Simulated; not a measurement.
# Ba2Ga2Os2, a composed functional: a self-consistent calculation at fixed positions

Program: an electronic-structure code (development build), plane waves with its own PAW datasets. The cell is a known structure type with other elements put in, then strained and with its atoms displaced. It was generated, and needn't be a real material.

## Input

Lengths are in Å, energies in eV and positions fractional. Keys for the starting density, mixing and convergence are left out.

```yaml
crystal:
  lattice:
    - [2.226949, 3.812687, 0.035485]
    - [-2.284492, 3.845909, 0.074445]
    - [-0.076497, 0.124621, 8.871482]
  atoms:
    - { symbol: Ba, position: [0.003516, 0.007982, 0.995452] }
    - { symbol: Ba, position: [0.010429, 0.988519, 0.500006] }
    - { symbol: Ga, position: [0.328333, 0.336234, 0.249442] }
    - { symbol: Ga, position: [0.676811, 0.667338, 0.754279] }
    - { symbol: Os, position: [0.324918, 0.338871, 0.752412] }
    - { symbol: Os, position: [0.66862, 0.673306, 0.252173] }
kpoints:
  mp_grid: { grid: [5, 5, 2], shift: [0.0, 0.5, 0.5] }
magnetization:
  spin_polarized: false
scf:
  occupations: { method: fermi_dirac }
  lower_state_search: "off"
hamiltonian:
  pseudopotentials: { kind: paw }
  xc: { exchange: r2scan, correlation: pbesol }
basis:
  ecutwfc: 500
```

## Result

- Free energy: -42359.6088 eV per cell, -7059.9348 eV per atom (its zero depends on the PAW datasets)
- Energy extrapolated to zero smearing: -42359.5438 eV per cell
- Valence electrons: 78
- k-points at the start of the run: 25
- Spin: not polarised

Electrons near each atom are the smooth valence density's integral over a sphere (radii in Å: Ba 1.40, Ga 1.40, Os 1.40). The spheres may overlap, only waves up to 11 Å⁻¹ are summed, and the values aren't ionic charges.

| Atom | Electrons |
|---|---|
| Ba 1 | 7.42 |
| Ba 2 | 7.41 |
| Ga 3 | 12.19 |
| Ga 4 | 12.21 |
| Os 5 | 14.79 |
| Os 6 | 14.78 |

Long-wave Fourier components of the smooth valence density, as its integral over the cell times exp(-iG·r), in electrons:

| h k l | d, Å | Re | Im |
|---|---|---|---|
| 0 0 1 | 8.868 | 0.40 | 0.24 |
| 0 0 2 | 4.434 | -34.5 | 1.56 |
| 0 1 0 | 3.911 | -11.7 | 0.67 |
| 1 0 0 | 3.862 | -10.1 | -0.52 |
| 1 1 0 | 3.828 | -13.1 | 0.19 |
| 0 1 1 | 3.618 | 1.44 | -1.04 |
| 1 1 1 | 3.551 | -1.57 | -0.29 |
| 1 0 -1 | 3.541 | -1.38 | -0.68 |
| 0 1 -1 | 3.541 | -1.60 | -0.22 |
| 1 0 1 | 3.540 | 1.13 | 0.93 |
| 1 1 -1 | 3.479 | 1.05 | -0.26 |
| 0 1 2 | 2.976 | 24.4 | -0.65 |
| 0 0 3 | 2.956 | -0.88 | 0.31 |
| 1 1 2 | 2.939 | 26.1 | -0.99 |

This state isn't known to be the ground state.
